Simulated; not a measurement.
# Se8Ag4Pr4, a composed functional: a self-consistent calculation at fixed positions

Program: an electronic-structure code (development build), plane waves with its own PAW datasets. The cell is a known structure type with other elements put in, at an estimated volume. It was generated, and needn't be a real material.

## Input

Lengths are in Å, energies in eV and positions fractional. Keys for the starting density, mixing and convergence are left out.

```yaml
crystal:
  lattice:
    - [6.865691, 0.0, 0.0]
    - [0.0, 7.620509, 0.0]
    - [-0.933612, 0.0, 7.214008]
  atoms:
    - { symbol: Se, position: [0.0969, 0.3898, 0.2794] }
    - { symbol: Se, position: [0.9031, 0.8898, 0.2206] }
    - { symbol: Se, position: [0.9031, 0.6102, 0.7206] }
    - { symbol: Se, position: [0.0969, 0.1102, 0.7794] }
    - { symbol: Se, position: [0.5819, 0.2743, 0.9996] }
    - { symbol: Se, position: [0.4181, 0.7743, 0.5004] }
    - { symbol: Se, position: [0.4181, 0.7257, 0.0004] }
    - { symbol: Se, position: [0.5819, 0.2257, 0.4996] }
    - { symbol: Ag, position: [0.0733, 0.6615, 0.0512] }
    - { symbol: Ag, position: [0.9267, 0.1615, 0.4488] }
    - { symbol: Ag, position: [0.9267, 0.3385, 0.9488] }
    - { symbol: Ag, position: [0.0733, 0.8385, 0.5512] }
    - { symbol: Pr, position: [0.30732, 0.04872, 0.19902] }
    - { symbol: Pr, position: [0.69268, 0.54872, 0.30098] }
    - { symbol: Pr, position: [0.69268, 0.95128, 0.80098] }
    - { symbol: Pr, position: [0.30732, 0.45128, 0.69902] }
kpoints:
  mp_grid: { grid: [3, 3, 3], shift: [0.0, 0.0, 0.5] }
magnetization:
  spin_polarized: false
scf:
  occupations: { method: fermi_dirac, width: 0.0274 }
  lower_state_search: "off"
hamiltonian:
  pseudopotentials: { kind: paw }
  xc:
    exchange: { pbe: { weight: 1.0, kappa: 0.593, mu: 0.1715 } }
    correlation: pbe
basis:
  ecutwfc: 420
```

## Result

- Free energy: -101259.3336 eV per cell, -6328.7083 eV per atom (its zero depends on the PAW datasets)
- Energy extrapolated to zero smearing: -101259.1504 eV per cell
- Valence electrons: 256
- k-points at the start of the run: 10
- Spin: not polarised

Electrons near each atom are the smooth valence density's integral over a sphere (radii in Å: Se 1.40, Ag 1.40, Pr 1.40). The spheres may overlap, only waves up to 11 Å⁻¹ are summed, and the values aren't ionic charges.

| Atom | Electrons |
|---|---|
| Se 1 | 15.16 |
| Se 2 | 15.16 |
| Se 3 | 15.16 |
| Se 4 | 15.16 |
| Se 5 | 15.14 |
| Se 6 | 15.14 |
| Se 7 | 15.14 |
| Se 8 | 15.14 |
| Ag 9 | 18.27 |
| Ag 10 | 18.27 |
| Ag 11 | 18.27 |
| Ag 12 | 18.27 |
| Pr 13 | 10.36 |
| Pr 14 | 10.36 |
| Pr 15 | 10.36 |
| Pr 16 | 10.36 |

Long-wave Fourier components of the smooth valence density, as its integral over the cell times exp(-iG·r), in electrons:

| h k l | d, Å | Re | Im |
|---|---|---|---|
| 1 0 0 | 6.809 | 44.1 | 0.00 |
| 0 1 1 | 5.239 | -22.1 | 0.00 |
| 0 1 -1 | 5.239 | -22.1 | 0.00 |
| 1 1 0 | 5.077 | 20.9 | 0.00 |
| 1 -1 0 | 5.077 | -20.9 | 0.00 |
| 1 1 -1 | 4.353 | -17.3 | 0.00 |
| 1 -1 -1 | 4.353 | -17.3 | 0.00 |
| 1 1 1 | 3.977 | -16.9 | 0.00 |
| 1 -1 1 | 3.977 | -16.9 | 0.00 |
| 0 2 0 | 3.810 | -40.0 | 0.00 |
| 0 0 2 | 3.607 | 26.1 | 0.00 |
| 2 0 0 | 3.405 | 54.0 | 0.00 |
| 1 0 -2 | 3.371 | -10.9 | 0.00 |
| 0 2 1 | 3.369 | 15.6 | 0.00 |

This state isn't known to be the ground state.
